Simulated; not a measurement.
# Ba2DyHO6, PBE: a self-consistent calculation at fixed positions

Program: an electronic-structure code (development build), plane waves with its own PAW datasets. The cell is a known structure type with other elements put in, at an estimated volume. It was generated, and needn't be a real material.

## Input

Lengths are in Å, energies in eV and positions fractional. Keys for the starting density, mixing and convergence are left out.

```yaml
crystal:
  lattice:
    - [0.0, 4.18604926, 4.18604926]
    - [4.18604926, 0.0, 4.18604926]
    - [4.18604926, 4.18604926, 0.0]
  atoms:
    - { symbol: Ba, position: [0.25, 0.25, 0.25] }
    - { symbol: Ba, position: [0.75, 0.75, 0.75] }
    - { symbol: Dy, position: [0.5, 0.5, 0.5] }
    - { symbol: H, position: [0.0, 0.0, 0.0] }
    - { symbol: O, position: [0.763, 0.237, 0.237] }
    - { symbol: O, position: [0.237, 0.763, 0.237] }
    - { symbol: O, position: [0.237, 0.763, 0.763] }
    - { symbol: O, position: [0.763, 0.237, 0.763] }
    - { symbol: O, position: [0.237, 0.237, 0.763] }
    - { symbol: O, position: [0.763, 0.763, 0.237] }
kpoints:
  mp_grid: { grid: [4, 4, 4], shift: [0.0, 0.0, 0.0] }
magnetization:
  spin_polarized: true
scf:
  occupations: { method: fermi_dirac }
hamiltonian:
  pseudopotentials: { kind: paw }
  xc: pbe
basis:
  ecutwfc: 420
```

## Result

- Free energy: -25924.9514 eV per cell, -2592.4951 eV per atom (its zero depends on the PAW datasets)
- Energy extrapolated to zero smearing: -25924.8177 eV per cell
- Valence electrons: 77
- k-points at the start of the run: 8
- Spin: collinear
- Total spin moment of the cell: about 3.3 μB

Electrons near each atom are the smooth valence density's integral over a sphere (radii in Å: Ba 1.40, Dy 1.40, H 0.66, O 0.95). The spheres may overlap, only waves up to 11 Å⁻¹ are summed, and the values aren't ionic charges. The spin moments are the program's own, from other spheres that don't overlap.

| Atom | Electrons | Spin moment, μB |
|---|---|---|
| Ba 1 | 7.34 | 0.01 |
| Ba 2 | 7.34 | 0.01 |
| Dy 3 | 18.14 | 5.02 |
| H 4 | 0.30 | 0.05 |
| O 5 | 5.46 | -0.28 |
| O 6 | 5.46 | -0.28 |
| O 7 | 5.46 | -0.28 |
| O 8 | 5.46 | -0.28 |
| O 9 | 5.46 | -0.28 |
| O 10 | 5.46 | -0.28 |

Long-wave Fourier components of the smooth valence density, as its integral over the cell times exp(-iG·r), in electrons:

| h k l | d, Å | Re | Im |
|---|---|---|---|
| 0 1 0 | 4.834 | -12.7 | 0.00 |
| 1 0 0 | 4.834 | -12.7 | 0.00 |
| 0 0 1 | 4.834 | -12.7 | 0.00 |
| 1 1 1 | 4.834 | -12.7 | 0.00 |
| 0 1 1 | 4.186 | 15.4 | 0.00 |
| 1 0 1 | 4.186 | 15.4 | 0.00 |
| 1 1 0 | 4.186 | 15.4 | 0.00 |
| 1 -1 0 | 2.960 | 10.8 | 0.00 |
| 1 2 1 | 2.960 | 10.8 | 0.00 |
| 2 1 1 | 2.960 | 10.8 | 0.00 |
| 0 1 -1 | 2.960 | 10.8 | 0.00 |
| 1 0 -1 | 2.960 | 10.8 | 0.00 |
| 1 1 2 | 2.960 | 10.8 | 0.00 |
| 1 -1 1 | 2.524 | -11.2 | 0.00 |

A later search on this cell and these settings reached a state 6.0 meV per atom lower, so the state above isn't the ground state. An open f shell has many self-consistent states, and a run often ends in a higher one.
